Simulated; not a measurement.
# Ni4Ho2, PBE with spin-orbit coupling: a self-consistent calculation at fixed positions

Program: an electronic-structure code (development build), plane waves with its own PAW datasets. The cell is a known structure type with other elements put in, at an estimated volume. It was generated, and needn't be a real material.

## Input

Lengths are in Å, energies in eV and positions fractional. Keys for the starting density, mixing and convergence are left out.

```yaml
crystal:
  lattice:
    - [0.0, 3.563265, 3.563265]
    - [3.563265, 0.0, 3.563265]
    - [3.563265, 3.563265, 0.0]
  atoms:
    - { symbol: Ni, position: [0.625, 0.625, 0.625], spin: 2, spin_axis: [0.70711, 0.70711, 0.0] }
    - { symbol: Ni, position: [0.125, 0.625, 0.625], spin: 2, spin_axis: [0.70711, 0.70711, 0.0] }
    - { symbol: Ni, position: [0.625, 0.625, 0.125], spin: 2, spin_axis: [0.70711, 0.70711, 0.0] }
    - { symbol: Ni, position: [0.625, 0.125, 0.625], spin: 2, spin_axis: [0.70711, 0.70711, 0.0] }
    - { symbol: Ho, position: [0.0, 0.0, 0.0], spin: 4, spin_axis: [0.70711, 0.70711, 0.0] }
    - { symbol: Ho, position: [0.25, 0.25, 0.25], spin: 4, spin_axis: [0.70711, 0.70711, 0.0] }
kpoints:
  mp_grid: { grid: [5, 5, 5], shift: [0.0, 0.0, 0.0] }
magnetization:
  noncollinear: true
  spin_orbit: true
scf:
  occupations: { method: fermi_dirac }
hamiltonian:
  pseudopotentials: { kind: paw_fr }
  xc: pbe
basis:
  ecutwfc: 420
```

## Result

- Free energy: -46027.4739 eV per cell, -7671.2457 eV per atom (its zero depends on the PAW datasets)
- Energy extrapolated to zero smearing: -46027.3388 eV per cell
- Valence electrons: 114
- k-points at the start of the run: 27
- Spin: spinor wavefunctions
- Total spin moment of the cell: about (5.0, 5.0, 0.0) μB

Electrons near each atom are the smooth valence density's integral over a sphere (radii in Å: Ni 1.38, Ho 1.40). The spheres may overlap, only waves up to 11 Å⁻¹ are summed, and the values aren't ionic charges. The spin moments are the program's own, under a smooth weight round each atom that overlaps its neighbours', so an atom can show some of a neighbour's spin and they needn't add up to the total.

| Atom | Electrons | Spin moment (x, y, z), μB |
|---|---|---|
| Ni 1 | 17.83 | 0.04, 0.04, 0.00 |
| Ni 2 | 17.83 | 0.05, 0.05, 0.00 |
| Ni 3 | 17.83 | 0.04, 0.04, 0.00 |
| Ni 4 | 17.83 | 0.05, 0.05, 0.00 |
| Ho 5 | 19.04 | 2.36, 2.36, 0.00 |
| Ho 6 | 19.04 | 2.36, 2.36, 0.00 |

Long-wave Fourier components of the smooth valence density, as its integral over the cell times exp(-iG·r), in electrons:

| h k l | d, Å | Re | Im |
|---|---|---|---|
| 1 1 1 | 4.114 | -5.64 | -5.64 |
| 0 0 1 | 4.114 | -5.64 | 5.64 |
| 0 1 0 | 4.114 | -5.64 | 5.64 |
| 1 0 0 | 4.114 | -5.64 | 5.64 |
| 1 1 2 | 2.520 | 23.5 | 0.00 |
| 1 2 1 | 2.520 | 23.5 | 0.00 |
| 1 -1 0 | 2.520 | 23.5 | 0.00 |
| 2 1 1 | 2.520 | 23.5 | 0.00 |
| 0 1 -1 | 2.520 | 23.5 | 0.00 |
| 1 0 -1 | 2.520 | 23.5 | 0.00 |
| 1 2 0 | 2.149 | 25.8 | 25.8 |
| 1 2 2 | 2.149 | 25.8 | -25.8 |
| 1 -1 1 | 2.149 | 25.8 | -25.8 |
| 1 -1 -1 | 2.149 | 25.8 | 25.8 |

This state isn't known to be the ground state. An open f shell has many self-consistent states, and a run often ends in a higher one.
